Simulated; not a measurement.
# Pd6Tm2, PBE: a self-consistent calculation at fixed positions

Program: an electronic-structure code (development build), plane waves with its own PAW datasets. The cell matches entry 1539754 of the Crystallography Open Database, at 1.031 times its volume per atom.

## Input

Lengths are in Å, energies in eV and positions fractional. Keys for the starting density, mixing and convergence are left out.

```yaml
crystal:
  lattice:
    - [4.07976968, 4.07976968, 0.0]
    - [4.07976968, -4.07976968, 0.0]
    - [0.0, 0.0, 4.07976968]
  atoms:
    - { symbol: Pd, position: [0.25, 0.75, 0.5], spin: 1.0 }
    - { symbol: Pd, position: [0.75, 0.25, 0.5], spin: 1.0 }
    - { symbol: Pd, position: [0.25, 0.25, 0.5], spin: 1.0 }
    - { symbol: Pd, position: [0.75, 0.75, 0.5], spin: 1.0 }
    - { symbol: Pd, position: [0.0, 0.5, 0.0], spin: 1.0 }
    - { symbol: Pd, position: [0.5, 0.0, 0.0], spin: 1.0 }
    - { symbol: Tm, position: [0.0, 0.0, 0.0], spin: 2.0 }
    - { symbol: Tm, position: [0.5, 0.5, 0.0], spin: 2.0 }
kpoints:
  mp_grid: { grid: [3, 3, 5], shift: [0.5, 0.5, 0.0] }
magnetization:
  spin_polarized: true
scf:
  occupations: { method: fermi_dirac, width: 0.0204 }
hamiltonian:
  pseudopotentials: { kind: paw }
  xc: pbe
basis:
  ecutwfc: 420
```

## Result

- Free energy: -67665.6574 eV per cell, -8458.2072 eV per atom (its zero depends on the PAW datasets)
- Energy extrapolated to zero smearing: -67665.6444 eV per cell
- Valence electrons: 154
- k-points at the start of the run: 23 (the crystal's symmetry wasn't imposed)
- Spin: collinear
- Total spin moment of the cell: about 3.5 μB

Electrons near each atom are the smooth valence density's integral over a sphere (radii in Å: Pd 1.40, Tm 1.40). The spheres may overlap, only waves up to 11 Å⁻¹ are summed, and the values aren't ionic charges. The spin moments are the program's own, from other spheres that don't overlap.

| Atom | Electrons | Spin moment, μB |
|---|---|---|
| Pd 1 | 17.33 | 0.04 |
| Pd 2 | 17.33 | 0.04 |
| Pd 3 | 17.33 | 0.04 |
| Pd 4 | 17.33 | 0.04 |
| Pd 5 | 17.33 | 0.05 |
| Pd 6 | 17.33 | 0.05 |
| Tm 7 | 21.02 | 1.63 |
| Tm 8 | 21.02 | 1.63 |

Long-wave Fourier components of the smooth valence density, as its integral over the cell times exp(-iG·r), in electrons:

| h k l | d, Å | Re | Im |
|---|---|---|---|
| 0 0 1 | 4.080 | 8.16 | 0.00 |
| 1 1 0 | 4.080 | 8.20 | 0.00 |
| 1 -1 0 | 4.080 | 8.20 | 0.00 |
| 0 2 0 | 2.885 | 8.08 | 0.00 |
| 1 1 1 | 2.885 | 8.07 | 0.00 |
| 1 1 -1 | 2.885 | 8.08 | 0.00 |
| 1 -1 1 | 2.885 | 8.07 | 0.00 |
| 1 -1 -1 | 2.885 | 8.08 | 0.00 |
| 2 0 0 | 2.885 | 8.08 | 0.00 |
| 0 2 1 | 2.356 | 81.8 | 0.00 |
| 0 2 -1 | 2.356 | 81.8 | 0.00 |
| 2 0 1 | 2.356 | 81.8 | 0.00 |
| 2 0 -1 | 2.356 | 81.8 | 0.00 |
| 0 0 2 | 2.040 | 69.2 | 0.00 |

This state isn't known to be the ground state. An open f shell has many self-consistent states, and a run often ends in a higher one.
